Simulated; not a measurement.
# TeCd, r2SCAN: a self-consistent calculation at fixed positions

Program: an electronic-structure code (development build), plane waves with its own PAW datasets. The cell matches entry 1010539 of the Crystallography Open Database, at 0.926 times its volume per atom.

## Input

Lengths are in Å, energies in eV and positions fractional. Keys for the starting density, mixing and convergence are left out.

```yaml
crystal:
  lattice:
    - [0.0, 3.124144, 3.124144]
    - [3.124144, 0.0, 3.124144]
    - [3.124144, 3.124144, 0.0]
  atoms:
    - { symbol: Te, position: [0.25, 0.25, 0.25] }
    - { symbol: Cd, position: [0.0, 0.0, 0.0] }
kpoints:
  mp_grid: { grid: [5, 5, 5], shift: [0.0, 0.0, 0.0] }
magnetization:
  spin_polarized: false
scf:
  occupations: { method: gaussian, width: 0.0202 }
  lower_state_search: "off"
hamiltonian:
  pseudopotentials: { kind: paw }
  xc: r2scan
basis:
  ecutwfc: 500
```

## Result

- Free energy: -15263.9107 eV per cell, -7631.9554 eV per atom (its zero depends on the PAW datasets)
- Energy extrapolated to zero smearing: -15263.9107 eV per cell
- Valence electrons: 36
- k-points at the start of the run: 10
- Spin: not polarised

Electrons near each atom are the smooth valence density's integral over a sphere (radii in Å: Te 1.40, Cd 1.40). The spheres may overlap, only waves up to 11 Å⁻¹ are summed, and the values aren't ionic charges.

| Atom | Electrons |
|---|---|
| Te 1 | 14.30 |
| Cd 2 | 18.87 |

Long-wave Fourier components of the smooth valence density, as its integral over the cell times exp(-iG·r), in electrons:

| h k l | d, Å | Re | Im |
|---|---|---|---|
| 0 0 1 | 3.607 | 15.0 | -10.9 |
| 0 1 0 | 3.607 | 15.0 | -10.9 |
| 1 0 0 | 3.607 | 15.0 | -10.9 |
| 1 1 1 | 3.607 | 15.0 | 10.9 |
| 0 1 1 | 3.124 | 4.06 | 0.00 |
| 1 0 1 | 3.124 | 4.06 | 0.00 |
| 1 1 0 | 3.124 | 4.06 | 0.00 |
| 0 1 -1 | 2.209 | 17.2 | 0.00 |
| 1 0 -1 | 2.209 | 17.2 | 0.00 |
| 1 1 2 | 2.209 | 17.2 | 0.00 |
| 1 -1 0 | 2.209 | 17.2 | 0.00 |
| 1 2 1 | 2.209 | 17.2 | 0.00 |
| 2 1 1 | 2.209 | 17.2 | 0.00 |
| 0 1 2 | 1.884 | 8.53 | 5.45 |

This state isn't known to be the ground state.
